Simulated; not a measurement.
# Sc2O4Cu2, PBE +U: a self-consistent calculation at fixed positions

Program: an electronic-structure code (development build), plane waves with its own PAW datasets. The cell matches entry 1539824 of the Crystallography Open Database, at 0.960 times its volume per atom.

## Input

Lengths are in Å, energies in eV and positions fractional. Keys for the starting density, mixing and convergence are left out.

```yaml
crystal:
  lattice:
    - [0.0, 1.83164485, 11.24037523]
    - [3.17251867, 0.0, 0.0]
    - [0.0, -1.83165471, 5.62018761]
  atoms:
    - { symbol: Sc, position: [0.0, 0.5, 0.5] }
    - { symbol: Sc, position: [0.5, 0.0, 0.5] }
    - { symbol: O, position: [0.1052, 0.0, 0.1052] }
    - { symbol: O, position: [0.6052, 0.5, 0.1052] }
    - { symbol: O, position: [0.3948, 0.5, 0.8948] }
    - { symbol: O, position: [0.8948, 0.0, 0.8948] }
    - { symbol: Cu, position: [0.0, 0.0, 0.0] }
    - { symbol: Cu, position: [0.5, 0.5, 0.0] }
kpoints:
  mp_grid: { grid: [4, 6, 7], shift: [0.0, 0.0, 0.0] }
magnetization:
  spin_polarized: false
scf:
  occupations: { method: cold, width: 0.143 }
hamiltonian:
  pseudopotentials: { kind: paw }
  xc: pbe
  hubbard:
    projectors: all-electron-ortho-atomic
    sites: [{ species: Cu, l: d, u_eff: 1.28 }]
basis:
  ecutwfc: 420
```

## Result

- Free energy: -19800.1420 eV per cell, -2475.0177 eV per atom (its zero depends on the PAW datasets)
- Energy extrapolated to zero smearing: -19800.1420 eV per cell
- Valence electrons: 84
- k-points at the start of the run: 60
- Spin: not polarised

Electrons near each atom are the smooth valence density's integral over a sphere (radii in Å: Sc 1.40, O 0.95, Cu 1.40). The spheres may overlap, only waves up to 11 Å⁻¹ are summed, and the values aren't ionic charges.

| Atom | Electrons |
|---|---|
| Sc 1 | 10.14 |
| Sc 2 | 10.14 |
| O 3 | 5.80 |
| O 4 | 5.80 |
| O 5 | 5.80 |
| O 6 | 5.80 |
| Cu 7 | 19.30 |
| Cu 8 | 19.30 |

Eigenvalues of the Hubbard occupation matrices (for one spin):

- Cu 7 3d: 0.85 0.99 0.99 1.00 1.00
- Cu 8 3d: 0.85 0.99 0.99 1.00 1.00

Long-wave Fourier components of the smooth valence density, as its integral over the cell times exp(-iG·r), in electrons:

| h k l | d, Å | Re | Im |
|---|---|---|---|
| 2 0 1 | 5.620 | 7.85 | 0.00 |
| 4 0 2 | 2.810 | 28.7 | 0.00 |
| 1 1 0 | 2.712 | 29.4 | 0.00 |
| 1 -1 0 | 2.712 | 29.4 | 0.00 |
| 0 0 1 | 2.712 | 29.4 | 0.00 |
| 1 1 1 | 2.612 | 42.2 | 0.00 |
| 1 -1 1 | 2.612 | 42.2 | 0.00 |
| 2 0 0 | 2.612 | 42.2 | 0.00 |
| 3 1 1 | 2.302 | 22.2 | 0.00 |
| 3 -1 1 | 2.302 | 22.2 | 0.00 |
| 2 0 2 | 2.302 | 22.2 | 0.00 |
| 3 1 2 | 2.130 | 1.91 | 0.00 |
| 3 -1 2 | 2.130 | 1.91 | 0.00 |
| 4 0 1 | 2.130 | 1.91 | 0.00 |

This state isn't known to be the ground state.
